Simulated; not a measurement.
# Se4BiP, PBE: a self-consistent calculation at fixed positions

Program: an electronic-structure code (development build), plane waves with its own PAW datasets. The cell is a known structure type with other elements put in, then strained and with its atoms displaced. It was generated, and needn't be a real material.

## Input

Lengths are in Å, energies in eV and positions fractional. Keys for the starting density, mixing and convergence are left out.

```yaml
crystal:
  lattice:
    - [-0.009963, 5.806099, -0.06188]
    - [5.854205, -0.009963, 0.060328]
    - [2.873531, 2.947908, -4.852124]
  atoms:
    - { symbol: Se, position: [0.371092, 0.427464, 0.739277] }
    - { symbol: Se, position: [0.570734, 0.101622, 0.256287] }
    - { symbol: Se, position: [0.909078, 0.824916, 0.735983] }
    - { symbol: Se, position: [0.175096, 0.625942, 0.262332] }
    - { symbol: Bi, position: [0.992147, 0.996463, 1.1e-05] }
    - { symbol: P, position: [0.256511, 0.749862, 0.501843] }
kpoints:
  mp_grid: { grid: [4, 4, 4], shift: [0.0, 0.5, 0.5] }
magnetization:
  spin_polarized: false
scf:
  occupations: { method: fermi_dirac }
  lower_state_search: "off"
hamiltonian:
  pseudopotentials: { kind: paw }
  xc: pbe
basis:
  ecutwfc: 420
```

## Result

- Free energy: -35026.9823 eV per cell, -5837.8304 eV per atom (its zero depends on the PAW datasets)
- Energy extrapolated to zero smearing: -35026.9770 eV per cell
- Valence electrons: 84
- k-points at the start of the run: 32
- Spin: not polarised

Electrons near each atom are the smooth valence density's integral over a sphere (radii in Å: Se 1.40, Bi 1.40, P 1.39). The spheres may overlap, only waves up to 11 Å⁻¹ are summed, and the values aren't ionic charges.

| Atom | Electrons |
|---|---|
| Se 1 | 15.17 |
| Se 2 | 15.30 |
| Se 3 | 15.35 |
| Se 4 | 15.15 |
| Bi 5 | 13.04 |
| P 6 | 5.55 |

Long-wave Fourier components of the smooth valence density, as its integral over the cell times exp(-iG·r), in electrons:

| h k l | d, Å | Re | Im |
|---|---|---|---|
| 0 1 0 | 5.057 | 6.67 | 11.4 |
| 1 0 1 | 5.028 | 7.41 | 12.8 |
| 0 1 1 | 4.967 | 7.34 | -11.6 |
| 1 0 0 | 4.936 | 7.10 | -11.5 |
| 0 0 1 | 4.850 | 4.24 | -0.01 |
| 1 -1 0 | 4.128 | 5.83 | -0.21 |
| 1 1 1 | 4.115 | 5.83 | 2.05 |
| 1 -1 1 | 3.190 | 13.0 | 42.4 |
| 1 1 2 | 3.139 | 10.6 | -41.6 |
| 1 1 0 | 3.137 | 10.6 | 42.9 |
| 1 -1 -1 | 3.099 | 6.68 | -41.2 |
| 0 2 1 | 2.927 | -28.7 | -2.50 |
| 2 0 1 | 2.903 | -28.1 | 3.46 |
| 0 1 -1 | 2.855 | 11.5 | 3.80 |

This state isn't known to be the ground state.
